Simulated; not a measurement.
# Pb2Ti2O6, r2SCAN: a self-consistent calculation at fixed positions

Program: an electronic-structure code (development build), plane waves with its own PAW datasets. The cell matches entry 2107532 of the Crystallography Open Database, at 0.985 times its volume per atom.

## Input

Lengths are in Å, energies in eV and positions fractional. Keys for the starting density, mixing and convergence are left out.

```yaml
crystal:
  lattice:
    - [3.94755262, 3.94755262, 0.0]
    - [3.94755262, -3.94755262, 0.0]
    - [0.0, 0.0, 3.94755262]
  atoms:
    - { symbol: Pb, position: [0.0, 0.0, 0.0] }
    - { symbol: Pb, position: [0.5, 0.5, 0.0] }
    - { symbol: Ti, position: [0.0, 0.5, 0.5] }
    - { symbol: Ti, position: [0.5, 0.0, 0.5] }
    - { symbol: O, position: [0.25, 0.75, 0.5] }
    - { symbol: O, position: [0.75, 0.25, 0.5] }
    - { symbol: O, position: [0.25, 0.25, 0.5] }
    - { symbol: O, position: [0.75, 0.75, 0.5] }
    - { symbol: O, position: [0.0, 0.5, 0.0] }
    - { symbol: O, position: [0.5, 0.0, 0.0] }
kpoints:
  mp_grid: { grid: [3, 3, 5], shift: [0.5, 0.5, 0.5] }
magnetization:
  spin_polarized: true
scf:
  occupations: { method: cold, width: 0.0899 }
hamiltonian:
  pseudopotentials: { kind: paw }
  xc: r2scan
basis:
  ecutwfc: 500
```

## Result

- Free energy: -32271.5186 eV per cell, -3227.1519 eV per atom (its zero depends on the PAW datasets)
- Energy extrapolated to zero smearing: -32271.5186 eV per cell
- Valence electrons: 88
- k-points at the start of the run: 9
- Spin: collinear, with every site's spin moment under 0.01 μB

Electrons near each atom are the smooth valence density's integral over a sphere (radii in Å: Pb 1.40, Ti 1.40, O 0.95). The spheres may overlap, only waves up to 11 Å⁻¹ are summed, and the values aren't ionic charges.

| Atom | Electrons |
|---|---|
| Pb 1 | 11.76 |
| Pb 2 | 11.76 |
| Ti 3 | 11.81 |
| Ti 4 | 11.81 |
| O 5 | 5.73 |
| O 6 | 5.73 |
| O 7 | 5.73 |
| O 8 | 5.73 |
| O 9 | 5.73 |
| O 10 | 5.73 |

Long-wave Fourier components of the smooth valence density, as its integral over the cell times exp(-iG·r), in electrons:

| h k l | d, Å | Re | Im |
|---|---|---|---|
| 1 1 0 | 3.948 | -8.70 | 0.00 |
| 0 0 1 | 3.948 | -8.70 | 0.00 |
| 1 -1 0 | 3.948 | -8.70 | 0.00 |
| 1 1 1 | 2.791 | 18.6 | 0.00 |
| 1 1 -1 | 2.791 | 18.6 | 0.00 |
| 2 0 0 | 2.791 | 18.6 | 0.00 |
| 0 2 0 | 2.791 | 18.6 | 0.00 |
| 1 -1 1 | 2.791 | 18.6 | 0.00 |
| 1 -1 -1 | 2.791 | 18.6 | 0.00 |
| 0 2 1 | 2.279 | 21.1 | 0.00 |
| 0 2 -1 | 2.279 | 21.1 | 0.00 |
| 2 0 1 | 2.279 | 21.1 | 0.00 |
| 2 0 -1 | 2.279 | 21.1 | 0.00 |
| 2 2 0 | 1.974 | 35.7 | 0.00 |

This state isn't known to be the ground state.
